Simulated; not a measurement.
# Pt3S4Sr2, r2SCAN50: a self-consistent calculation at fixed positions

Program: an electronic-structure code (development build), plane waves with its own PAW datasets. The cell is a known structure type with other elements put in, at an estimated volume. It was generated, and needn't be a real material.

## Input

Lengths are in Å, energies in eV and positions fractional. Keys for the starting density, mixing and convergence are left out.

```yaml
crystal:
  lattice:
    - [-5.311294, 0.0, 3.125154]
    - [5.311294, 0.0, 3.125154]
    - [0.0, 6.651344, 3.125154]
  atoms:
    - { symbol: Pt, position: [0.0, 0.0, 0.0] }
    - { symbol: S, position: [0.719, 0.049, 0.232] }
    - { symbol: S, position: [0.281, 0.951, 0.768] }
    - { symbol: S, position: [0.951, 0.281, 0.768] }
    - { symbol: S, position: [0.049, 0.719, 0.232] }
    - { symbol: Pt, position: [0.0, 0.5, 0.0] }
    - { symbol: Pt, position: [0.5, 0.0, 0.0] }
    - { symbol: Sr, position: [0.658, 0.658, 0.684] }
    - { symbol: Sr, position: [0.342, 0.342, 0.316] }
kpoints:
  mp_grid: { grid: [2, 2, 2], shift: [0, 0, 0] }
magnetization:
  spin_polarized: false
scf:
  occupations: { method: gaussian, width: 0.0819 }
hamiltonian:
  pseudopotentials: { kind: paw }
  xc: r2scan50
basis:
  ecutwfc: 500
```

## Result

The hybrid ran on the mesh above. Its free energy and density were then corrected to a 4×4×3 mesh, by adding the change that an r2SCAN run showed between the two meshes.

- Free energy: -48327.7099 eV per cell, -5369.7455 eV per atom (its zero depends on the PAW datasets)
- Valence electrons: 98
- k-points at the start of the run: 5
- Spin: not polarised

Electrons near each atom are the smooth valence density's integral over a sphere (radii in Å: Pt 1.40, S 1.32, Sr 1.40). The spheres may overlap, only waves up to 11 Å⁻¹ are summed, and the values aren't ionic charges.

| Atom | Electrons |
|---|---|
| Pt 1 | 17.31 |
| S 2 | 5.55 |
| S 3 | 5.55 |
| S 4 | 5.55 |
| S 5 | 5.55 |
| Pt 6 | 17.27 |
| Pt 7 | 17.27 |
| Sr 8 | 7.85 |
| Sr 9 | 7.85 |

Long-wave Fourier components of the smooth valence density, as its integral over the cell times exp(-iG·r), in electrons:

| h k l | d, Å | Re | Im |
|---|---|---|---|
| 0 0 1 | 6.651 | 44.2 | 0.00 |
| 1 -1 0 | 5.311 | -9.88 | 0.00 |
| 0 1 0 | 4.993 | 14.1 | 0.00 |
| 0 1 1 | 4.993 | 14.1 | 0.00 |
| 1 0 0 | 4.993 | 14.1 | 0.00 |
| 1 0 1 | 4.993 | 14.1 | 0.00 |
| 1 -1 1 | 4.150 | -19.4 | 0.00 |
| 1 -1 -1 | 4.150 | -19.4 | 0.00 |
| 0 1 2 | 3.424 | 18.5 | 0.00 |
| 0 1 -1 | 3.424 | 18.5 | 0.00 |
| 1 0 2 | 3.424 | 18.5 | 0.00 |
| 1 0 -1 | 3.424 | 18.5 | 0.00 |
| 0 0 2 | 3.326 | 16.8 | 0.00 |
| 1 1 1 | 3.125 | 8.94 | 0.00 |

This state isn't known to be the ground state.
